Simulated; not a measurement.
# IrGd2O2, a composed functional: a self-consistent calculation at fixed positions

Program: an electronic-structure code (development build), plane waves with its own PAW datasets. The cell is a known structure type with other elements put in, at an estimated volume. It was generated, and needn't be a real material.

## Input

Lengths are in Å, energies in eV and positions fractional. Keys for the starting density, mixing and convergence are left out.

```yaml
crystal:
  lattice:
    - [1.93351058, 3.34893674, 0.0]
    - [-1.93351058, 3.34893674, 0.0]
    - [0.0, 0.0, 6.80151004]
  atoms:
    - { symbol: Ir, position: [0.0, 0.0, 0.0], spin: 1.0 }
    - { symbol: Gd, position: [0.3333, 0.3334, 0.28799], spin: 7.0 }
    - { symbol: Gd, position: [0.6667, 0.6666, 0.71201], spin: 7.0 }
    - { symbol: O, position: [0.3333, 0.3334, 0.6253], spin: 0.0 }
    - { symbol: O, position: [0.6667, 0.6666, 0.3747], spin: 0.0 }
kpoints:
  mp_grid: { grid: [3, 3, 2], shift: [0, 0, 0] }
magnetization:
  spin_polarized: true
scf:
  occupations: { method: fermi_dirac, width: 0.0524 }
  lower_state_search: full
hamiltonian:
  pseudopotentials: { kind: paw }
  xc:
    exchange: pbe
    correlation: pbe
    exx: { coeff: 0.2, omega: 0.287 }
basis:
  ecutwfc: 420
```

## Result

The hybrid ran on the mesh above. Its free energy and density were then corrected to a 5×5×3 mesh, by adding the change that a PBE run showed between the two meshes.

- Free energy: -31745.1362 eV per cell, -6349.0272 eV per atom (its zero depends on the PAW datasets)
- Valence electrons: 65
- k-points at the start of the run: 8
- Spin: collinear
- Total spin moment of the cell: about 13.0 μB

Electrons near each atom are the smooth valence density's integral over a sphere (radii in Å: Ir 1.40, Gd 1.40, O 0.95). The spheres may overlap, only waves up to 11 Å⁻¹ are summed, and the values aren't ionic charges. The spin moments are the program's own, from other spheres that don't overlap.

| Atom | Electrons | Spin moment, μB |
|---|---|---|
| Ir 1 | 15.90 | -0.95 |
| Gd 2 | 15.81 | 6.86 |
| Gd 3 | 15.81 | 6.86 |
| O 4 | 5.74 | -0.04 |
| O 5 | 5.74 | -0.04 |

Long-wave Fourier components of the smooth valence density, as its integral over the cell times exp(-iG·r), in electrons:

| h k l | d, Å | Re | Im |
|---|---|---|---|
| 0 0 1 | 6.801 | -0.24 | 0.00 |
| 0 0 2 | 3.401 | -9.31 | 0.00 |
| 0 1 0 | 3.349 | -5.23 | 0.00 |
| 1 0 0 | 3.349 | -5.23 | 0.00 |
| 1 1 0 | 3.349 | -5.23 | 0.00 |
| 0 1 1 | 3.005 | 3.94 | 0.00 |
| 0 1 -1 | 3.005 | 27.7 | 0.00 |
| 1 0 1 | 3.005 | 3.85 | 0.00 |
| 1 0 -1 | 3.005 | 27.8 | 0.00 |
| 1 1 1 | 3.005 | 27.8 | 0.00 |
| 1 1 -1 | 3.005 | 3.85 | 0.00 |
| 0 1 2 | 2.386 | 15.1 | 0.00 |
| 0 1 -2 | 2.386 | 14.8 | 0.00 |
| 1 0 2 | 2.386 | 14.9 | 0.00 |

This state isn't known to be the ground state.
